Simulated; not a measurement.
# Ag3Ca3As3, PBE: a self-consistent calculation at fixed positions

Program: an electronic-structure code (development build), plane waves with its own PAW datasets. The cell is strained, with displaced atoms. It was generated, and needn't be a real material.

## Input

Lengths are in Å, energies in eV and positions fractional. Keys for the starting density, mixing and convergence are left out.

```yaml
crystal:
  lattice:
    - [7.114445, 0.012745, -0.018034]
    - [-3.546185, 6.165085, -0.012793]
    - [-0.010689, -0.014927, 4.227099]
  atoms:
    - { symbol: Ag, position: [0.22898, 0.976185, 0.073105] }
    - { symbol: Ag, position: [0.731476, 0.737592, 0.023114] }
    - { symbol: Ag, position: [0.022543, 0.228038, 0.015888] }
    - { symbol: Ca, position: [0.563508, 0.977448, 0.5032] }
    - { symbol: Ca, position: [0.434042, 0.402348, 0.591204] }
    - { symbol: Ca, position: [0.101673, 0.609979, 0.472786] }
    - { symbol: As, position: [0.394377, 0.714408, 0.986985] }
    - { symbol: As, position: [0.66969, 0.349113, 0.966563] }
    - { symbol: As, position: [0.028124, 0.026385, 0.434907] }
kpoints:
  mp_grid: { grid: [3, 3, 4], shift: [0.0, 0.0, 0.5] }
magnetization:
  spin_polarized: false
scf:
  occupations: { method: fermi_dirac, width: 0.0133 }
  lower_state_search: "off"
hamiltonian:
  pseudopotentials: { kind: paw }
  xc: pbe
basis:
  ecutwfc: 420
```

## Result

- Free energy: -42793.8431 eV per cell, -4754.8715 eV per atom (its zero depends on the PAW datasets)
- Energy extrapolated to zero smearing: -42793.8431 eV per cell
- Valence electrons: 132
- k-points at the start of the run: 18
- Spin: not polarised

Electrons near each atom are the smooth valence density's integral over a sphere (radii in Å: Ag 1.40, Ca 1.40, As 1.40). The spheres may overlap, only waves up to 11 Å⁻¹ are summed, and the values aren't ionic charges.

| Atom | Electrons |
|---|---|
| Ag 1 | 18.35 |
| Ag 2 | 18.28 |
| Ag 3 | 18.21 |
| Ca 4 | 8.64 |
| Ca 5 | 8.70 |
| Ca 6 | 8.54 |
| As 7 | 14.50 |
| As 8 | 14.16 |
| As 9 | 14.49 |

Long-wave Fourier components of the smooth valence density, as the integral over the cell of the density times exp(-iG·r), in electrons:

| h k l | d, Å | Re | Im |
|---|---|---|---|
| 1 0 0 | 6.173 | 4.53 | -6.31 |
| 0 1 0 | 6.171 | 15.3 | 4.27 |
| 1 -1 0 | 6.154 | 16.1 | 2.05 |
| 0 0 1 | 4.227 | 36.7 | -8.98 |
| 1 1 0 | 3.567 | 16.1 | -29.1 |
| 2 -1 0 | 3.557 | 14.1 | 15.7 |
| 1 -2 0 | 3.556 | 12.7 | -3.00 |
| 1 0 -1 | 3.501 | 1.41 | 19.5 |
| 0 1 -1 | 3.499 | -7.26 | 17.7 |
| 1 -1 -1 | 3.486 | 7.16 | 3.54 |
| 1 -1 1 | 3.483 | 1.26 | -3.80 |
| 0 1 1 | 3.476 | 1.66 | -10.1 |
| 1 0 1 | 3.475 | -10.4 | -5.08 |
| 2 0 0 | 3.087 | 3.55 | -17.6 |

This state isn't known to be the ground state.
